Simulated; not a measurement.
# S, r2SCAN: a self-consistent calculation at fixed positions

Program: an electronic-structure code (development build), plane waves with its own PAW datasets. The system is an isolated atom, molecule or cluster in a periodic box.

## Input

Lengths are in Å, energies in eV and positions fractional. Keys for the starting density, mixing and convergence are left out.

```yaml
crystal:
  lattice:
    - [10.573055, 0.0, 0.0]
    - [0.0, 11.642985, 0.0]
    - [0.0, 0.0, 9.057671]
  atoms:
    - { symbol: S, position: [0.036231, 0.612418, 0.758425] }
kpoints:
  mp_grid: { grid: [1, 1, 1], shift: [0.0, 0.0, 0.0] }
magnetization:
  spin_polarized: false
scf:
  occupations: { method: fermi_dirac, width: 0.0275 }
  lower_state_search: "off"
hamiltonian:
  pseudopotentials: { kind: paw }
  xc: r2scan
basis:
  ecutwfc: 500
```

## Result

- Free energy: -901.4303 eV per cell, -901.4303 eV per atom (its zero depends on the PAW datasets)
- Energy extrapolated to zero smearing: -901.3778 eV per cell
- Valence electrons: 6
- k-points at the start of the run: 1
- Spin: not polarised

Electrons near each atom are the smooth valence density's integral over a sphere (radii in Å: S 1.32). The spheres may overlap, only waves up to 11 Å⁻¹ are summed, and the values aren't ionic charges.

| Atom | Electrons |
|---|---|
| S 1 | 4.69 |

Long-wave Fourier components of the smooth valence density, as its integral over the cell times exp(-iG·r), in electrons:

| h k l | d, Å | Re | Im |
|---|---|---|---|
| 0 1 0 | 11.643 | -4.29 | 3.66 |
| 1 0 0 | 10.573 | 5.43 | -1.26 |
| 0 0 1 | 9.058 | 0.29 | 5.41 |
| 1 1 0 | 7.827 | -3.12 | 4.21 |
| 1 -1 0 | 7.827 | -4.65 | -2.41 |
| 0 1 1 | 7.149 | -3.51 | -3.70 |
| 0 1 -1 | 7.149 | 3.10 | 4.05 |
| 1 0 1 | 6.879 | 1.40 | 4.84 |
| 1 0 -1 | 6.879 | -0.88 | -4.96 |
| 1 1 1 | 5.922 | -3.96 | -2.62 |
| 1 1 -1 | 5.922 | 3.66 | 3.02 |
| 1 -1 1 | 5.922 | 1.96 | -4.32 |
| 1 -1 -1 | 5.922 | -2.41 | 4.09 |
| 0 2 0 | 5.822 | 0.74 | -4.65 |

This state isn't known to be the ground state.
